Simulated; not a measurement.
# K4ZnPt2, r2SCAN with spin-orbit coupling: a self-consistent calculation at fixed positions

Program: an electronic-structure code (development build), plane waves with its own PAW datasets. The cell is a known structure type with other elements put in, at an estimated volume. It was generated, and needn't be a real material.

## Input

Lengths are in Å, energies in eV and positions fractional. Keys for the starting density, mixing and convergence are left out.

```yaml
crystal:
  lattice:
    - [5.584477, 0.0, 0.0]
    - [2.79185, 4.836971, 0.0]
    - [2.792112, 1.612324, 8.693152]
  atoms:
    - { symbol: K, position: [0.7912, 0.7912, 0.6264] }
    - { symbol: K, position: [0.2088, 0.2088, 0.3736] }
    - { symbol: K, position: [0.61521, 0.61521, 0.15437] }
    - { symbol: K, position: [0.38479, 0.38479, 0.84563] }
    - { symbol: Zn, position: [0.0, 0.0, 0.0] }
    - { symbol: Pt, position: [0.91465, 0.91465, 0.25605] }
    - { symbol: Pt, position: [0.08535, 0.08535, 0.74395] }
kpoints:
  mp_grid: { grid: [4, 4, 2], shift: [0.0, 0.0, 0.0] }
magnetization:
  noncollinear: true
  spin_orbit: true
scf:
  occupations: { method: methfessel_paxton, width: 0.051 }
hamiltonian:
  pseudopotentials: { kind: paw_fr }
  xc: r2scan
basis:
  ecutwfc: 500
```

## Result

- Free energy: -34514.7854 eV per cell, -4930.6836 eV per atom (its zero depends on the PAW datasets)
- Energy extrapolated to zero smearing: -34514.7853 eV per cell
- Valence electrons: 84
- k-points at the start of the run: 20
- Spin: spinor wavefunctions, with every site's spin moment under 0.01 μB

Electrons near each atom are the smooth valence density's integral over a sphere (radii in Å: K 1.40, Zn 1.40, Pt 1.40). The spheres may overlap, only waves up to 11 Å⁻¹ are summed, and the values aren't ionic charges.

| Atom | Electrons |
|---|---|
| K 1 | 7.86 |
| K 2 | 7.86 |
| K 3 | 7.84 |
| K 4 | 7.84 |
| Zn 5 | 11.79 |
| Pt 6 | 17.03 |
| Pt 7 | 17.03 |

Long-wave Fourier components of the smooth valence density, as its integral over the cell times exp(-iG·r), in electrons:

| h k l | d, Å | Re | Im |
|---|---|---|---|
| 0 0 1 | 8.693 | 7.88 | 0.00 |
| 0 1 0 | 4.756 | 29.0 | 0.00 |
| 1 0 0 | 4.755 | 29.0 | 0.00 |
| 1 1 1 | 4.755 | 29.0 | 0.00 |
| 0 1 1 | 4.535 | 14.1 | 0.00 |
| 1 0 1 | 4.535 | 14.1 | 0.00 |
| 1 1 0 | 4.535 | 14.1 | 0.00 |
| 0 0 2 | 4.347 | -23.4 | 0.00 |
| 0 1 -1 | 3.885 | -10.5 | 0.00 |
| 1 0 -1 | 3.885 | -10.5 | 0.00 |
| 1 1 2 | 3.884 | -10.5 | 0.00 |
| 0 1 2 | 3.547 | 7.99 | 0.00 |
| 1 0 2 | 3.546 | 7.99 | 0.00 |
| 1 1 -1 | 3.546 | 8.02 | 0.00 |

A later search on this cell and these settings reached a state 4.4 meV per atom lower, so the state above isn't the ground state.
